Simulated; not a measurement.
# NiC, PBE with spin-orbit coupling: a self-consistent calculation at fixed positions

Program: an electronic-structure code (development build), plane waves with its own PAW datasets. The cell is a known structure type with other elements put in, at an estimated volume. It was generated, and needn't be a real material.

## Input

Lengths are in Å, energies in eV and positions fractional. Keys for the starting density, mixing and convergence are left out.

```yaml
crystal:
  lattice:
    - [0.0, 2.076221, 2.076221]
    - [2.076221, 0.0, 2.076221]
    - [2.076221, 2.076221, 0.0]
  atoms:
    - { symbol: Ni, position: [0.0, 0.0, 0.0], spin: 2, spin_axis: [0.70711, 0.70711, 0.0] }
    - { symbol: C, position: [0.5, 0.5, 0.5] }
kpoints:
  mp_grid: { grid: [7, 7, 7], shift: [0.0, 0.0, 0.0] }
magnetization:
  noncollinear: true
  spin_orbit: true
scf:
  occupations: { method: fermi_dirac }
hamiltonian:
  pseudopotentials: { kind: paw_fr }
  xc: pbe
basis:
  ecutwfc: 420
```

## Result

- Free energy: -6088.7801 eV per cell, -3044.3901 eV per atom (its zero depends on the PAW datasets)
- Energy extrapolated to zero smearing: -6088.7556 eV per cell
- Valence electrons: 22
- k-points at the start of the run: 64
- Spin: spinor wavefunctions, with every site's spin moment under 0.01 μB

Electrons near each atom are the smooth valence density's integral over a sphere (radii in Å: Ni 1.38, C 1.06). The spheres may overlap, only waves up to 11 Å⁻¹ are summed, and the values aren't ionic charges.

| Atom | Electrons |
|---|---|
| Ni 1 | 18.21 |
| C 2 | 3.68 |

Long-wave Fourier components of the smooth valence density, as its integral over the cell times exp(-iG·r), in electrons:

| h k l | d, Å | Re | Im |
|---|---|---|---|
| 0 0 1 | 2.397 | 10.3 | 0.00 |
| 0 1 0 | 2.397 | 10.3 | 0.00 |
| 1 0 0 | 2.397 | 10.3 | 0.00 |
| 1 1 1 | 2.397 | 10.3 | 0.00 |
| 0 1 1 | 2.076 | 12.0 | 0.00 |
| 1 0 1 | 2.076 | 12.0 | 0.00 |
| 1 1 0 | 2.076 | 12.0 | 0.00 |
| 0 1 -1 | 1.468 | 7.98 | 0.00 |
| 1 0 -1 | 1.468 | 7.98 | 0.00 |
| 1 1 2 | 1.468 | 7.98 | 0.00 |
| 1 2 1 | 1.468 | 7.98 | 0.00 |
| 1 -1 0 | 1.468 | 7.98 | 0.00 |
| 2 1 1 | 1.468 | 7.98 | 0.00 |
| 0 1 2 | 1.252 | 5.87 | 0.00 |

This state isn't known to be the ground state.
